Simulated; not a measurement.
# LiBiF6, PBE: a self-consistent calculation at fixed positions

Program: an electronic-structure code (development build), plane waves with its own PAW datasets. The cell matches entry 1527496 of the Crystallography Open Database, at 1.009 times its volume per atom.

## Input

Lengths are in Å, energies in eV and positions fractional. Keys for the starting density, mixing and convergence are left out.

```yaml
crystal:
  lattice:
    - [5.196784, 0.0, 0.0]
    - [-2.598392, 4.500549, 0.0]
    - [0.0, -3.000363, 4.677537]
  atoms:
    - { symbol: Li, position: [0.5, 0.0, 0.5] }
    - { symbol: Bi, position: [0.0, 0.0, 0.0] }
    - { symbol: F, position: [0.399, 0.214, 0.24] }
    - { symbol: F, position: [0.026, 0.425, 0.24] }
    - { symbol: F, position: [0.815, 0.841, 0.24] }
    - { symbol: F, position: [0.601, 0.786, 0.76] }
    - { symbol: F, position: [0.974, 0.575, 0.76] }
    - { symbol: F, position: [0.185, 0.159, 0.76] }
kpoints:
  mp_grid: { grid: [4, 5, 4], shift: [0.5, 0.0, 0.0] }
magnetization:
  spin_polarized: false
scf:
  occupations: { method: fermi_dirac }
  lower_state_search: "off"
hamiltonian:
  pseudopotentials: { kind: paw }
  xc: pbe
basis:
  ecutwfc: 420
```

## Result

- Free energy: -17450.1948 eV per cell, -2181.2744 eV per atom (its zero depends on the PAW datasets)
- Energy extrapolated to zero smearing: -17450.1948 eV per cell
- Valence electrons: 60
- k-points at the start of the run: 40
- Spin: not polarised

Electrons near each atom are the smooth valence density's integral over a sphere (radii in Å: Li 1.40, Bi 1.40, F 0.96). The spheres may overlap, only waves up to 11 Å⁻¹ are summed, and the values aren't ionic charges.

| Atom | Electrons |
|---|---|
| Li 1 | 2.30 |
| Bi 2 | 14.14 |
| F 3 | 6.76 |
| F 4 | 6.76 |
| F 5 | 6.76 |
| F 6 | 6.76 |
| F 7 | 6.76 |
| F 8 | 6.76 |

Long-wave Fourier components of the smooth valence density, as its integral over the cell times exp(-iG·r), in electrons:

| h k l | d, Å | Re | Im |
|---|---|---|---|
| 0 0 1 | 4.678 | 11.0 | 0.00 |
| 0 1 -1 | 4.285 | 15.4 | 0.00 |
| 1 0 0 | 4.285 | 15.4 | 0.00 |
| 1 -1 0 | 4.285 | 15.4 | 0.00 |
| 0 1 0 | 3.788 | 9.81 | 0.00 |
| 1 0 -1 | 3.788 | 9.81 | 0.00 |
| 1 -1 1 | 3.788 | 9.81 | 0.00 |
| 0 1 -2 | 2.767 | 10.9 | 0.00 |
| 1 0 1 | 2.767 | 10.9 | 0.00 |
| 1 -1 -1 | 2.767 | 10.9 | 0.00 |
| 1 1 -1 | 2.598 | -4.92 | 0.00 |
| 1 -2 1 | 2.598 | -4.92 | 0.00 |
| 2 -1 0 | 2.598 | -4.92 | 0.00 |
| 0 1 1 | 2.381 | -1.35 | 0.00 |

This state isn't known to be the ground state.
